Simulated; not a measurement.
# Ge6Lu6Au6, PBE: a self-consistent calculation at fixed positions

Program: an electronic-structure code (development build), plane waves with its own PAW datasets. The cell is a slab in vacuum. It was generated, and needn't be a real material.

## Input

Lengths are in Å, energies in eV and positions fractional. Keys for the starting density, mixing and convergence are left out.

```yaml
crystal:
  lattice:
    - [4.410946, 0.0, 0.0]
    - [0.121145, -7.002231, 0.0]
    - [0.0, 0.0, 19.099513]
  atoms:
    - { symbol: Ge, position: [0.066073, 0.342343, 0.162778] }
    - { symbol: Ge, position: [0.649861, 0.293567, 0.353023] }
    - { symbol: Ge, position: [0.122386, 0.324443, 0.553052] }
    - { symbol: Ge, position: [0.549933, 0.807345, 0.09604] }
    - { symbol: Ge, position: [0.155347, 0.779884, 0.294622] }
    - { symbol: Ge, position: [0.661642, 0.802787, 0.496935] }
    - { symbol: Lu, position: [0.039713, 0.977646, 0.043761] }
    - { symbol: Lu, position: [0.578242, 0.962456, 0.231195] }
    - { symbol: Lu, position: [0.220547, 0.998557, 0.429438] }
    - { symbol: Lu, position: [0.036258, 0.507892, 0.034183] }
    - { symbol: Lu, position: [0.668648, 0.51415, 0.232451] }
    - { symbol: Lu, position: [0.237768, 0.531283, 0.416384] }
    - { symbol: Au, position: [0.17229, 0.689886, 0.163641] }
    - { symbol: Au, position: [0.656244, 0.722878, 0.369804] }
    - { symbol: Au, position: [0.090271, 0.696891, 0.555039] }
    - { symbol: Au, position: [0.627394, 0.235503, 0.105586] }
    - { symbol: Au, position: [0.084196, 0.221157, 0.291147] }
    - { symbol: Au, position: [0.634436, 0.179242, 0.489605] }
kpoints:
  mp_grid: { grid: [4, 3, 1], shift: [0.5, 0.0, 0.0] }
magnetization:
  spin_polarized: false
scf:
  occupations: { method: fermi_dirac }
  lower_state_search: "off"
hamiltonian:
  pseudopotentials: { kind: paw }
  xc: pbe
basis:
  ecutwfc: 420
```

## Result

- Free energy: -193062.2890 eV per cell, -10725.6827 eV per atom (its zero depends on the PAW datasets)
- Energy extrapolated to zero smearing: -193062.1304 eV per cell
- Valence electrons: 348
- k-points at the start of the run: 6
- Spin: not polarised

Electrons near each atom are the smooth valence density's integral over a sphere (radii in Å: Ge 1.40, Lu 1.40, Au 1.40). The spheres may overlap, only waves up to 11 Å⁻¹ are summed, and the values aren't ionic charges.

| Atom | Electrons |
|---|---|
| Ge 1 | 13.47 |
| Ge 2 | 13.28 |
| Ge 3 | 12.72 |
| Ge 4 | 13.36 |
| Ge 5 | 13.26 |
| Ge 6 | 13.30 |
| Lu 7 | 22.88 |
| Lu 8 | 22.98 |
| Lu 9 | 23.06 |
| Lu 10 | 22.81 |
| Lu 11 | 23.13 |
| Lu 12 | 23.08 |
| Au 13 | 18.29 |
| Au 14 | 18.22 |
| Au 15 | 17.90 |
| Au 16 | 17.99 |
| Au 17 | 18.07 |
| Au 18 | 18.00 |

Long-wave Fourier components of the smooth valence density, as its integral over the cell times exp(-iG·r), in electrons:

| h k l | d, Å | Re | Im |
|---|---|---|---|
| 0 0 1 | 19.099 | -40.2 | -178 |
| 0 0 2 | 9.550 | 40.7 | -22.1 |
| 0 1 0 | 7.002 | -8.34 | 18.2 |
| 0 1 1 | 6.574 | 5.52 | -0.40 |
| 0 1 -1 | 6.574 | -8.97 | -8.07 |
| 0 0 3 | 6.367 | -25.1 | -35.5 |
| 0 1 2 | 5.647 | 9.78 | 9.40 |
| 0 1 -2 | 5.647 | 8.96 | -3.45 |
| 0 0 4 | 4.775 | 27.8 | -24.4 |
| 0 1 3 | 4.711 | -3.43 | -12.1 |
| 0 1 -3 | 4.711 | -4.11 | 11.3 |
| 1 0 0 | 4.410 | 21.9 | -16.4 |
| 1 0 1 | 4.297 | 28.7 | 30.1 |
| 1 0 -1 | 4.297 | 17.4 | 2.45 |

This state isn't known to be the ground state.
